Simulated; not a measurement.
# Lu2Si2Au2, a composed functional: a self-consistent calculation at fixed positions

Program: an electronic-structure code (development build), plane waves with its own PAW datasets. The cell is a slab in vacuum. It was generated, and needn't be a real material.

## Input

Lengths are in Å, energies in eV and positions fractional. Keys for the starting density, mixing and convergence are left out.

```yaml
crystal:
  lattice:
    - [4.384257, 0.0, 0.0]
    - [2.161538, 3.880788, 0.0]
    - [0.0, 0.0, 22.74292835]
  atoms:
    - { symbol: Lu, position: [0.01357, 0.983157, 0.37374255] }
    - { symbol: Lu, position: [0.980186, 0.010522, 0.53961215] }
    - { symbol: Si, position: [0.321114, 0.335825, 0.47036309] }
    - { symbol: Si, position: [0.221899, 0.49236, 0.58899988] }
    - { symbol: Au, position: [0.659849, 0.758478, 0.43538308] }
    - { symbol: Au, position: [0.689845, 0.639452, 0.62625745] }
kpoints:
  mp_grid: { grid: [5, 5, 1], shift: [0.0, 0.0, 0.0] }
magnetization:
  spin_polarized: false
scf:
  occupations: { method: fermi_dirac, width: 0.0227 }
  lower_state_search: "off"
hamiltonian:
  pseudopotentials: { kind: paw }
  xc: { exchange: { rpw86: 0.84, slater: 0.16 }, correlation: lyp }
efield:
  axis: 3
  dipole_correction: true
basis:
  ecutwfc: 420
```

## Result

- Free energy: -57019.5593 eV per cell, -9503.2599 eV per atom (its zero depends on the PAW datasets)
- Energy extrapolated to zero smearing: -57019.5542 eV per cell
- Valence electrons: 96
- k-points at the start of the run: 13
- Spin: not polarised

Electrons near each atom are the smooth valence density's integral over a sphere (radii in Å: Lu 1.40, Si 1.40, Au 1.40). The spheres may overlap, only waves up to 11 Å⁻¹ are summed, and the values aren't ionic charges.

| Atom | Electrons |
|---|---|
| Lu 1 | 22.79 |
| Lu 2 | 23.07 |
| Si 3 | 3.38 |
| Si 4 | 3.79 |
| Au 5 | 18.05 |
| Au 6 | 17.88 |

Long-wave Fourier components of the smooth valence density, as the integral over the cell of the density times exp(-iG·r), in electrons:

| h k l | d, Å | Re | Im |
|---|---|---|---|
| 0 0 1 | 22.743 | -79.0 | -4.18 |
| 0 0 2 | 11.371 | 38.2 | 5.59 |
| 0 0 3 | 7.581 | 3.84 | -3.10 |
| 0 0 4 | 5.686 | -27.0 | -2.43 |
| 0 0 5 | 4.549 | 25.4 | 8.87 |
| 0 1 0 | 3.881 | 27.6 | 24.0 |
| 1 0 0 | 3.830 | 25.3 | 22.0 |
| 0 1 1 | 3.825 | -24.6 | -35.2 |
| 0 1 -1 | 3.825 | -23.6 | -2.67 |
| 1 1 0 | 3.804 | 18.3 | -14.2 |
| 0 0 6 | 3.791 | -8.74 | -13.8 |
| 1 0 1 | 3.777 | -26.6 | -27.0 |
| 1 0 -1 | 3.777 | -15.5 | -8.67 |
| 1 1 1 | 3.752 | -9.83 | 1.61 |

This state isn't known to be the ground state.
